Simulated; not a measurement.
# Mn4Sn4Ir4, a composed functional: a self-consistent calculation at fixed positions

Program: an electronic-structure code (development build), plane waves with its own PAW datasets. The cell is strained, with displaced atoms. It was generated, and needn't be a real material.

## Input

Lengths are in Å, energies in eV and positions fractional. Keys for the starting density, mixing and convergence are left out.

```yaml
crystal:
  lattice:
    - [-6.167585, 0.093974, -0.020037]
    - [0.020037, 0.094, 6.268292]
    - [-3.167748, 6.401272, 3.218128]
  atoms:
    - { symbol: Mn, position: [0.041878, 0.948053, 0.000408] }
    - { symbol: Mn, position: [0.507924, 0.499966, 0.001531] }
    - { symbol: Mn, position: [0.260737, 0.792066, 0.496492] }
    - { symbol: Mn, position: [0.735841, 0.236384, 0.528412] }
    - { symbol: Sn, position: [0.596584, 0.108674, 0.246724] }
    - { symbol: Sn, position: [0.136246, 0.605627, 0.250019] }
    - { symbol: Sn, position: [0.867574, 0.88698, 0.683192] }
    - { symbol: Sn, position: [0.314677, 0.346079, 0.761911] }
    - { symbol: Ir, position: [0.216341, 0.241287, 0.490718] }
    - { symbol: Ir, position: [0.747927, 0.756891, 0.486852] }
    - { symbol: Ir, position: [0.948733, 0.517316, 0.994393] }
    - { symbol: Ir, position: [0.502928, 0.002805, 0.005406] }
kpoints:
  mp_grid: { grid: [4, 3, 3], shift: [0.5, 0.5, 0.5] }
magnetization:
  spin_polarized: false
scf:
  occupations: { method: fermi_dirac }
  lower_state_search: "off"
hamiltonian:
  pseudopotentials: { kind: paw }
  xc: { exchange: r2scan, correlation: pbe }
basis:
  ecutwfc: 500
```

## Result

- Free energy: -87538.1425 eV per cell, -7294.8452 eV per atom (its zero depends on the PAW datasets)
- Energy extrapolated to zero smearing: -87537.7349 eV per cell
- Valence electrons: 184
- k-points at the start of the run: 18
- Spin: not polarised

Electrons near each atom are the smooth valence density's integral over a sphere (radii in Å: Mn 1.40, Sn 1.40, Ir 1.40). The spheres may overlap, only waves up to 11 Å⁻¹ are summed, and the values aren't ionic charges.

| Atom | Electrons |
|---|---|
| Mn 1 | 14.27 |
| Mn 2 | 14.21 |
| Mn 3 | 14.44 |
| Mn 4 | 14.28 |
| Sn 5 | 12.66 |
| Sn 6 | 12.58 |
| Sn 7 | 12.87 |
| Sn 8 | 12.39 |
| Ir 9 | 16.03 |
| Ir 10 | 15.94 |
| Ir 11 | 15.77 |
| Ir 12 | 15.84 |

Long-wave Fourier components of the smooth valence density, as the integral over the cell of the density times exp(-iG·r), in electrons:

| h k l | d, Å | Re | Im |
|---|---|---|---|
| 0 0 1 | 6.303 | -3.55 | -1.23 |
| 0 1 1 | 5.679 | -5.18 | 2.54 |
| 1 0 1 | 5.606 | -7.57 | 3.05 |
| 0 1 0 | 5.545 | 7.54 | 3.02 |
| 1 0 0 | 5.473 | 0.89 | -1.89 |
| 1 -1 0 | 4.410 | -0.93 | -8.15 |
| 1 1 1 | 4.379 | 1.78 | 1.13 |
| 1 1 2 | 3.670 | 14.0 | -47.3 |
| 1 -1 1 | 3.615 | -6.78 | 20.1 |
| 1 -1 -1 | 3.613 | -3.70 | -45.0 |
| 0 1 2 | 3.539 | 5.53 | 0.83 |
| 1 1 0 | 3.527 | -8.41 | 28.6 |
| 1 0 2 | 3.522 | 10.8 | 3.85 |
| 0 1 -1 | 3.442 | -13.0 | 1.10 |

This state isn't known to be the ground state. Spin polarisation was switched off, and a magnetic state may lie much lower.
